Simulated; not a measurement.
# Si2Ce, a composed functional: a self-consistent calculation at fixed positions

Program: an electronic-structure code (development build), plane waves with its own PAW datasets. The cell is a known structure type with other elements put in, at an estimated volume. It was generated, and needn't be a real material.

## Input

Lengths are in Å, energies in eV and positions fractional. Keys for the starting density, mixing and convergence are left out.

```yaml
crystal:
  lattice:
    - [3.884158, 0.0, 0.0]
    - [-1.942079, 3.363782, 0.0]
    - [0.0, 0.0, 4.178258]
  atoms:
    - { symbol: Si, position: [0.3333, 0.6667, 0.5] }
    - { symbol: Si, position: [0.6666, 0.3333, 0.5] }
    - { symbol: Ce, position: [0.0, 0.0, 0.0], spin: 1.0 }
kpoints:
  mp_grid: { grid: [5, 5, 4], shift: [0, 0, 0] }
magnetization:
  spin_polarized: true
scf:
  occupations: { method: fermi_dirac }
hamiltonian:
  pseudopotentials: { kind: paw }
  xc: { exchange: pbe, correlation: pbe, exx: { coeff: 0.312 } }
basis:
  ecutwfc: 420
```

## Result

- Free energy: -7853.3881 eV per cell, -2617.7960 eV per atom (its zero depends on the PAW datasets)
- Energy extrapolated to zero smearing: -7853.3844 eV per cell
- Valence electrons: 20
- k-points at the start of the run: 27
- Spin: collinear
- Total spin moment of the cell: about 1.1 μB

Electrons near each atom are the smooth valence density's integral over a sphere (radii in Å: Si 1.40, Ce 1.40). The spheres may overlap, only waves up to 11 Å⁻¹ are summed, and the values aren't ionic charges. The spin moments are the program's own, from other spheres that don't overlap.

| Atom | Electrons | Spin moment, μB |
|---|---|---|
| Si 1 | 3.92 | 0.01 |
| Si 2 | 3.92 | 0.01 |
| Ce 3 | 9.46 | 1.00 |

Long-wave Fourier components of the smooth valence density, as the integral over the cell of the density times exp(-iG·r), in electrons:

| h k l | d, Å | Re | Im |
|---|---|---|---|
| 0 0 1 | 4.178 | 2.88 | 0.00 |
| 0 1 0 | 3.364 | 4.00 | 0.00 |
| 1 0 0 | 3.364 | 4.01 | 0.00 |
| 1 -1 0 | 3.364 | 4.00 | 0.00 |
| 0 1 1 | 2.620 | 4.15 | 0.00 |
| 0 1 -1 | 2.620 | 4.15 | 0.00 |
| 1 0 1 | 2.620 | 4.14 | 0.00 |
| 1 0 -1 | 2.620 | 4.14 | 0.00 |
| 1 -1 1 | 2.620 | 4.15 | 0.00 |
| 1 -1 -1 | 2.620 | 4.15 | 0.00 |
| 0 0 2 | 2.089 | 1.94 | 0.00 |
| 1 1 0 | 1.942 | 1.27 | 0.00 |
| 1 -2 0 | 1.942 | 1.23 | 0.00 |
| 2 -1 0 | 1.942 | 1.27 | 0.00 |

A later search on this cell and these settings reached a lower state, so the state above isn't the ground state. A hybrid can settle in a wrong state on a partly filled d or f shell, so these values are doubtful.
